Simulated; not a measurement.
# Rb2PtCl6, PBE with spin-orbit coupling: a self-consistent calculation at fixed positions

Program: an electronic-structure code (development build), plane waves with its own PAW datasets. The cell is strained, with displaced atoms. It was generated, and needn't be a real material.

## Input

Lengths are in Å, energies in eV and positions fractional. Keys for the starting density, mixing and convergence are left out.

```yaml
crystal:
  lattice:
    - [-0.210017, 4.949895, 4.741353]
    - [4.894356, -0.199111, 4.730447]
    - [4.803585, 4.848218, -0.10834]
  atoms:
    - { symbol: Rb, position: [0.260304, 0.251675, 0.240176] }
    - { symbol: Rb, position: [0.759225, 0.75758, 0.741829] }
    - { symbol: Pt, position: [0.013794, 0.977055, 0.008831] }
    - { symbol: Cl, position: [0.770765, 0.243611, 0.255082] }
    - { symbol: Cl, position: [0.230095, 0.780251, 0.225182] }
    - { symbol: Cl, position: [0.238725, 0.759488, 0.758164] }
    - { symbol: Cl, position: [0.767958, 0.246569, 0.762902] }
    - { symbol: Cl, position: [0.243714, 0.234739, 0.762151] }
    - { symbol: Cl, position: [0.763911, 0.763031, 0.251029] }
kpoints:
  mp_grid: { grid: [3, 3, 3], shift: [0.5, 0.5, 0.5] }
magnetization:
  noncollinear: true
  spin_orbit: true
scf:
  occupations: { method: fermi_dirac, width: 0.0623 }
hamiltonian:
  pseudopotentials: { kind: paw_fr }
  xc: pbe
basis:
  ecutwfc: 420
```

## Result

- Free energy: -25580.8839 eV per cell, -2842.3204 eV per atom (its zero depends on the PAW datasets)
- Energy extrapolated to zero smearing: -25580.8839 eV per cell
- Valence electrons: 78
- k-points at the start of the run: 14
- Spin: spinor wavefunctions, with every site's spin moment under 0.01 μB

Electrons near each atom are the smooth valence density's integral over a sphere (radii in Å: Rb 1.40, Pt 1.40, Cl 1.28). The spheres may overlap, only waves up to 11 Å⁻¹ are summed, and the values aren't ionic charges.

| Atom | Electrons |
|---|---|
| Rb 1 | 7.45 |
| Rb 2 | 7.45 |
| Pt 3 | 17.21 |
| Cl 4 | 6.15 |
| Cl 5 | 6.38 |
| Cl 6 | 6.23 |
| Cl 7 | 6.19 |
| Cl 8 | 6.24 |
| Cl 9 | 6.31 |

Long-wave Fourier components of the smooth valence density, as its integral over the cell times exp(-iG·r), in electrons:

| h k l | d, Å | Re | Im |
|---|---|---|---|
| 1 0 0 | 5.790 | 18.6 | -1.29 |
| 0 1 0 | 5.771 | 18.3 | 1.96 |
| 0 0 1 | 5.642 | 17.2 | -0.77 |
| 1 1 1 | 5.474 | 17.2 | -0.08 |
| 1 0 1 | 4.991 | 12.6 | -3.98 |
| 0 1 1 | 4.946 | 12.4 | 0.62 |
| 1 1 0 | 4.788 | 12.4 | 0.90 |
| 1 -1 0 | 3.625 | 13.7 | -4.06 |
| 0 1 -1 | 3.492 | 13.4 | 2.42 |
| 1 0 -1 | 3.485 | 13.4 | -2.05 |
| 2 1 1 | 3.420 | 13.3 | -1.88 |
| 1 1 2 | 3.411 | 13.4 | -0.18 |
| 1 2 1 | 3.397 | 13.1 | 1.29 |
| 1 -1 1 | 3.057 | 9.31 | -3.51 |

This state isn't known to be the ground state.
